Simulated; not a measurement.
# Sb4O8, PBE: a self-consistent calculation at fixed positions

Program: an electronic-structure code (development build), plane waves with its own PAW datasets. The cell matches entry 9012517 of the Crystallography Open Database, at 1.019 times its volume per atom.

## Input

Lengths are in Å, energies in eV and positions fractional. Keys for the starting density, mixing and convergence are left out.

```yaml
crystal:
  lattice:
    - [0.0, 4.865799, 0.0]
    - [6.06665, -2.432899, 0.0]
    - [1.362065, 0.0, -5.244067]
  atoms:
    - { symbol: Sb, position: [0.5, 0.5, 0.0] }
    - { symbol: Sb, position: [0.0, 0.5, 0.5] }
    - { symbol: Sb, position: [0.2865, 0.0, 0.75] }
    - { symbol: Sb, position: [0.7135, 0.0, 0.25] }
    - { symbol: O, position: [0.2424, 0.3816, 0.3251] }
    - { symbol: O, position: [0.8608, 0.6184, 0.1749] }
    - { symbol: O, position: [0.7576, 0.6184, 0.6749] }
    - { symbol: O, position: [0.1392, 0.3816, 0.8251] }
    - { symbol: O, position: [0.5078, 0.1892, 0.0363] }
    - { symbol: O, position: [0.3186, 0.8108, 0.4637] }
    - { symbol: O, position: [0.4922, 0.8108, 0.9637] }
    - { symbol: O, position: [0.6814, 0.1892, 0.5363] }
kpoints:
  mp_grid: { grid: [4, 3, 4], shift: [0.5, 0.0, 0.0] }
magnetization:
  spin_polarized: false
scf:
  occupations: { method: fermi_dirac }
  lower_state_search: "off"
hamiltonian:
  pseudopotentials: { kind: paw }
  xc: pbe
basis:
  ecutwfc: 420
```

## Result

- Free energy: -30473.2576 eV per cell, -2539.4381 eV per atom (its zero depends on the PAW datasets)
- Energy extrapolated to zero smearing: -30473.2576 eV per cell
- Valence electrons: 108
- k-points at the start of the run: 24
- Spin: not polarised

Electrons near each atom are the smooth valence density's integral over a sphere (radii in Å: Sb 1.40, O 0.95). The spheres may overlap, only waves up to 11 Å⁻¹ are summed, and the values aren't ionic charges.

| Atom | Electrons |
|---|---|
| Sb 1 | 13.88 |
| Sb 2 | 13.88 |
| Sb 3 | 13.12 |
| Sb 4 | 13.12 |
| O 5 | 5.76 |
| O 6 | 5.76 |
| O 7 | 5.76 |
| O 8 | 5.76 |
| O 9 | 5.78 |
| O 10 | 5.78 |
| O 11 | 5.78 |
| O 12 | 5.78 |

Long-wave Fourier components of the smooth valence density, as its integral over the cell times exp(-iG·r), in electrons:

| h k l | d, Å | Re | Im |
|---|---|---|---|
| 0 1 0 | 5.872 | -8.08 | 0.00 |
| 1 0 0 | 4.495 | -12.6 | 0.00 |
| 1 -1 0 | 4.495 | -12.6 | 0.00 |
| 1 0 1 | 3.588 | -7.14 | 0.00 |
| 1 -1 -1 | 3.588 | 7.14 | 0.00 |
| 1 -1 1 | 3.261 | 35.5 | 0.00 |
| 1 0 -1 | 3.261 | -35.5 | 0.00 |
| 1 1 0 | 3.050 | -16.1 | 0.00 |
| 1 -2 0 | 3.050 | -16.1 | 0.00 |
| 0 2 0 | 2.936 | 23.1 | 0.00 |
| 1 1 1 | 2.894 | 28.6 | 0.00 |
| 1 -2 -1 | 2.894 | -28.6 | 0.00 |
| 0 1 2 | 2.656 | -16.7 | 0.00 |
| 0 0 2 | 2.622 | 4.85 | 0.00 |

This state isn't known to be the ground state.
